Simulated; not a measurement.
# Ba2Y2Ag2Te6, r2SCAN: a self-consistent calculation at fixed positions

Program: an electronic-structure code (development build), plane waves with its own PAW datasets. The cell is strained, with displaced atoms. It was generated, and needn't be a real material.

## Input

Lengths are in Å, energies in eV and positions fractional. Keys for the starting density, mixing and convergence are left out.

```yaml
crystal:
  lattice:
    - [4.470659, 0.038342, 0.066284]
    - [2.171719, -7.401685, 0.071924]
    - [-0.167824, 0.059186, -11.134849]
  atoms:
    - { symbol: Ba, position: [0.797339, 0.493303, 0.748962] }
    - { symbol: Ba, position: [0.280524, 0.487687, 0.272266] }
    - { symbol: "Y", position: [0.044852, 0.035313, 0.990486] }
    - { symbol: "Y", position: [0.964253, 0.995296, 0.48699] }
    - { symbol: Ag, position: [0.473402, 0.069424, 0.768453] }
    - { symbol: Ag, position: [0.523323, 0.948537, 0.273776] }
    - { symbol: Te, position: [0.371268, 0.283513, 0.961908] }
    - { symbol: Te, position: [0.654429, 0.740804, 0.451429] }
    - { symbol: Te, position: [0.652315, 0.713114, 0.060566] }
    - { symbol: Te, position: [0.371245, 0.275053, 0.56063] }
    - { symbol: Te, position: [0.0624, 0.860432, 0.73717] }
    - { symbol: Te, position: [0.925064, 0.130794, 0.243558] }
kpoints:
  mp_grid: { grid: [4, 3, 2], shift: [0.0, 0.5, 0.0] }
magnetization:
  spin_polarized: false
scf:
  occupations: { method: fermi_dirac, width: 0.0566 }
  lower_state_search: "off"
hamiltonian:
  pseudopotentials: { kind: paw }
  xc: r2scan
basis:
  ecutwfc: 500
```

## Result

- Free energy: -76841.2170 eV per cell, -6403.4347 eV per atom (its zero depends on the PAW datasets)
- Energy extrapolated to zero smearing: -76841.2170 eV per cell
- Valence electrons: 176
- k-points at the start of the run: 14
- Spin: not polarised

Electrons near each atom are the smooth valence density's integral over a sphere (radii in Å: Ba 1.40, Y 1.40, Ag 1.40, Te 1.40). The spheres may overlap, only waves up to 11 Å⁻¹ are summed, and the values aren't ionic charges.

| Atom | Electrons |
|---|---|
| Ba 1 | 7.33 |
| Ba 2 | 7.33 |
| Y 3 | 8.84 |
| Y 4 | 8.91 |
| Ag 5 | 18.20 |
| Ag 6 | 18.31 |
| Te 7 | 14.33 |
| Te 8 | 14.39 |
| Te 9 | 14.16 |
| Te 10 | 14.26 |
| Te 11 | 14.31 |
| Te 12 | 14.40 |

Long-wave Fourier components of the smooth valence density, as its integral over the cell times exp(-iG·r), in electrons:

| h k l | d, Å | Re | Im |
|---|---|---|---|
| 0 0 1 | 11.131 | -2.22 | -1.06 |
| 0 1 0 | 7.420 | 44.8 | -3.88 |
| 0 1 -1 | 6.205 | -12.3 | -4.47 |
| 0 1 1 | 6.143 | 6.02 | -7.59 |
| 0 0 2 | 5.565 | -13.0 | 4.93 |
| 0 1 -2 | 4.476 | -24.2 | -8.06 |
| 0 1 2 | 4.429 | -25.2 | 7.82 |
| 1 0 0 | 4.300 | -24.5 | 2.40 |
| 1 1 0 | 4.258 | -27.1 | 4.51 |
| 1 0 -1 | 4.046 | -16.6 | -5.78 |
| 1 1 -1 | 4.020 | 18.0 | -5.05 |
| 1 0 1 | 3.977 | 16.1 | -1.27 |
| 1 1 1 | 3.936 | -15.5 | -7.02 |
| 0 0 3 | 3.710 | 6.35 | -2.65 |

This state isn't known to be the ground state.
